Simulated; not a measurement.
# Rb2Cl6Fe2, a composed functional: a self-consistent calculation at fixed positions

Program: an electronic-structure code (development build), plane waves with its own PAW datasets. The cell is a known structure type with other elements put in, then strained and with its atoms displaced. It was generated, and needn't be a real material.

## Input

Lengths are in Å, energies in eV and positions fractional. Keys for the starting density, mixing and convergence are left out.

```yaml
crystal:
  lattice:
    - [3.570687, 6.097251, 0.02679]
    - [-3.584998, 6.105514, 0.024734]
    - [0.001803, 0.026084, 6.212627]
  atoms:
    - { symbol: Rb, position: [0.312063, 0.334828, 0.767208] }
    - { symbol: Rb, position: [0.685607, 0.667923, 0.24923] }
    - { symbol: Cl, position: [0.137848, 0.16394, 0.251582] }
    - { symbol: Cl, position: [0.860381, 0.322706, 0.730583] }
    - { symbol: Cl, position: [0.664748, 0.168036, 0.24591] }
    - { symbol: Cl, position: [0.855035, 0.794388, 0.739943] }
    - { symbol: Cl, position: [0.151926, 0.703841, 0.204915] }
    - { symbol: Cl, position: [0.331446, 0.853334, 0.777286] }
    - { symbol: Fe, position: [0.015803, 0.004143, 0.990019] }
    - { symbol: Fe, position: [0.015904, 0.979193, 0.524321] }
kpoints:
  mp_grid: { grid: [3, 3, 3], shift: [0.5, 0.0, 0.5] }
magnetization:
  spin_polarized: false
scf:
  occupations: { method: fermi_dirac, width: 0.0258 }
  lower_state_search: "off"
hamiltonian:
  pseudopotentials: { kind: paw }
  xc: { exchange: { rpw86: 0.76, pbe: 0.24 }, correlation: lyp }
basis:
  ecutwfc: 420
```

## Result

- Free energy: -22156.1432 eV per cell, -2215.6143 eV per atom (its zero depends on the PAW datasets)
- Energy extrapolated to zero smearing: -22156.1430 eV per cell
- Valence electrons: 92
- k-points at the start of the run: 14
- Spin: not polarised

Electrons near each atom are the smooth valence density's integral over a sphere (radii in Å: Rb 1.40, Cl 1.28, Fe 1.40). The spheres may overlap, only waves up to 11 Å⁻¹ are summed, and the values aren't ionic charges.

| Atom | Electrons |
|---|---|
| Rb 1 | 7.42 |
| Rb 2 | 7.41 |
| Cl 3 | 6.20 |
| Cl 4 | 6.19 |
| Cl 5 | 6.14 |
| Cl 6 | 6.18 |
| Cl 7 | 6.22 |
| Cl 8 | 6.20 |
| Fe 9 | 15.39 |
| Fe 10 | 15.14 |

Long-wave Fourier components of the smooth valence density, as its integral over the cell times exp(-iG·r), in electrons:

| h k l | d, Å | Re | Im |
|---|---|---|---|
| 0 0 1 | 6.213 | 2.65 | 3.15 |
| 0 1 0 | 6.179 | 28.7 | 2.08 |
| 1 0 0 | 6.166 | 32.1 | -3.03 |
| 1 1 0 | 6.101 | 26.2 | -3.17 |
| 0 1 1 | 4.389 | 1.75 | 0.88 |
| 1 0 1 | 4.387 | 3.77 | 0.28 |
| 0 1 -1 | 4.373 | -1.26 | -1.60 |
| 1 1 1 | 4.371 | 0.10 | -0.77 |
| 1 0 -1 | 4.366 | -4.60 | -6.48 |
| 1 1 -1 | 4.335 | 1.68 | -0.80 |
| 1 -1 0 | 3.578 | 25.6 | -5.60 |
| 1 2 0 | 3.540 | 26.0 | -1.71 |
| 2 1 0 | 3.533 | 25.4 | -6.05 |
| 0 0 2 | 3.106 | -7.37 | -3.44 |

This state isn't known to be the ground state.
